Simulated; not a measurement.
# SrPb3, a composed functional: a self-consistent calculation at fixed positions

Program: an electronic-structure code (development build), plane waves with its own PAW datasets. The cell is strained, with displaced atoms. It was generated, and needn't be a real material.

## Input

Lengths are in Å, energies in eV and positions fractional. Keys for the starting density, mixing and convergence are left out.

```yaml
crystal:
  lattice:
    - [5.009274, -0.007512, -0.006512]
    - [-0.007512, 4.997903, -0.000324]
    - [-0.00659, -0.000328, 5.062624]
  atoms:
    - { symbol: Sr, position: [0.03499, 0.064762, 0.964007] }
    - { symbol: Pb, position: [0.447264, 0.510324, 0.895568] }
    - { symbol: Pb, position: [0.945255, 0.541069, 0.492105] }
    - { symbol: Pb, position: [0.540534, 0.011161, 0.462238] }
kpoints:
  mp_grid: { grid: [4, 4, 4], shift: [0.5, 0.0, 0.0] }
magnetization:
  spin_polarized: false
scf:
  occupations: { method: fermi_dirac }
  lower_state_search: "off"
hamiltonian:
  pseudopotentials: { kind: paw }
  xc: { exchange: { rpbe: 0.11, rpw86: 0.89 }, correlation: pbe }
basis:
  ecutwfc: 420
```

## Result

- Free energy: -39527.9837 eV per cell, -9881.9959 eV per atom (its zero depends on the PAW datasets)
- Energy extrapolated to zero smearing: -39527.9676 eV per cell
- Valence electrons: 52
- k-points at the start of the run: 32
- Spin: not polarised

Electrons near each atom are the smooth valence density's integral over a sphere (radii in Å: Sr 1.40, Pb 1.40). The spheres may overlap, only waves up to 11 Å⁻¹ are summed, and the values aren't ionic charges.

| Atom | Electrons |
|---|---|
| Sr 1 | 8.08 |
| Pb 2 | 12.06 |
| Pb 3 | 12.07 |
| Pb 4 | 12.04 |

Long-wave Fourier components of the smooth valence density, as its integral over the cell times exp(-iG·r), in electrons:

| h k l | d, Å | Re | Im |
|---|---|---|---|
| 0 0 1 | 5.063 | -5.89 | 5.17 |
| 1 0 0 | 5.009 | -3.60 | 1.30 |
| 0 1 0 | 4.998 | -3.98 | -0.11 |
| 1 0 -1 | 3.565 | -4.07 | -6.27 |
| 0 1 -1 | 3.557 | -2.20 | 2.53 |
| 0 1 1 | 3.557 | -1.96 | -9.13 |
| 1 0 1 | 3.556 | 1.30 | -10.8 |
| 1 -1 0 | 3.543 | -2.40 | 1.03 |
| 1 1 0 | 3.533 | -4.18 | 1.12 |
| 1 -1 -1 | 2.905 | 24.1 | -1.18 |
| 1 -1 1 | 2.901 | 20.5 | 12.8 |
| 1 1 -1 | 2.900 | 22.8 | -9.59 |
| 1 1 1 | 2.894 | 22.6 | 4.34 |
| 0 0 2 | 2.531 | 16.3 | 11.0 |

This state isn't known to be the ground state.
